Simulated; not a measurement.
# CsF6Er, r2SCAN: a self-consistent calculation at fixed positions

Program: an electronic-structure code (development build), plane waves with its own PAW datasets. The cell is a known structure type with other elements put in, at an estimated volume. It was generated, and needn't be a real material.

## Input

Lengths are in Å, energies in eV and positions fractional. Keys for the starting density, mixing and convergence are left out.

```yaml
crystal:
  lattice:
    - [5.49971829, 0.0, 0.0]
    - [-0.52712839, 5.47439719, 0.0]
    - [-0.52712839, -0.58031827, 5.44355356]
  atoms:
    - { symbol: Cs, position: [0.5, 0.5, 0.5] }
    - { symbol: F, position: [0.6789, 0.8036, 0.0813] }
    - { symbol: F, position: [0.0813, 0.6789, 0.8036] }
    - { symbol: F, position: [0.8036, 0.0813, 0.6789] }
    - { symbol: F, position: [0.3211, 0.1964, 0.9187] }
    - { symbol: F, position: [0.9187, 0.3211, 0.1964] }
    - { symbol: F, position: [0.1964, 0.9187, 0.3211] }
    - { symbol: Er, position: [0.0, 0.0, 0.0], spin: -2.0 }
kpoints:
  mp_grid: { grid: [4, 4, 4], shift: [0.5, 0.5, 0.5] }
magnetization:
  spin_polarized: true
scf:
  occupations: { method: fermi_dirac }
hamiltonian:
  pseudopotentials: { kind: paw }
  xc: r2scan
basis:
  ecutwfc: 500
```

## Result

- Free energy: -22649.0077 eV per cell, -2831.1260 eV per atom (its zero depends on the PAW datasets)
- Valence electrons: 73
- Spin: collinear
- Total spin moment of the cell: about -5.0 μB

Electrons near each atom are the smooth valence density's integral over a sphere (radii in Å: Cs 1.40, F 0.96, Er 1.40). The spheres may overlap, only waves up to 11 Å⁻¹ are summed, and the values aren't ionic charges. The spin moments are the program's own, from other spheres that don't overlap.

| Atom | Electrons | Spin moment, μB |
|---|---|---|
| Cs 1 | 6.67 | -0.01 |
| F 2 | 6.64 | -0.26 |
| F 3 | 6.64 | -0.26 |
| F 4 | 6.64 | -0.26 |
| F 5 | 6.64 | -0.26 |
| F 6 | 6.64 | -0.26 |
| F 7 | 6.64 | -0.26 |
| Er 8 | 20.11 | -3.38 |

Long-wave Fourier components of the smooth valence density, as its integral over the cell times exp(-iG·r), in electrons:

| h k l | d, Å | Re | Im |
|---|---|---|---|
| 0 0 1 | 5.444 | 22.4 | 0.00 |
| 0 1 0 | 5.444 | 22.4 | 0.00 |
| 1 0 0 | 5.444 | 22.4 | 0.00 |
| 0 1 -1 | 4.071 | 17.9 | 0.00 |
| 1 0 -1 | 4.071 | 17.9 | 0.00 |
| 1 -1 0 | 4.071 | 17.9 | 0.00 |
| 0 1 1 | 3.660 | 17.9 | 0.00 |
| 1 0 1 | 3.660 | 17.9 | 0.00 |
| 1 1 0 | 3.660 | 17.9 | 0.00 |
| 1 1 -1 | 3.260 | 16.3 | 0.00 |
| 1 -1 1 | 3.260 | 16.3 | 0.00 |
| 1 -1 -1 | 3.260 | 16.3 | 0.00 |
| 1 1 1 | 2.855 | -18.3 | 0.00 |
| 0 0 2 | 2.722 | 6.54 | 0.00 |

This state isn't known to be the ground state. An open f shell has many self-consistent states, and a run often ends in a higher one.
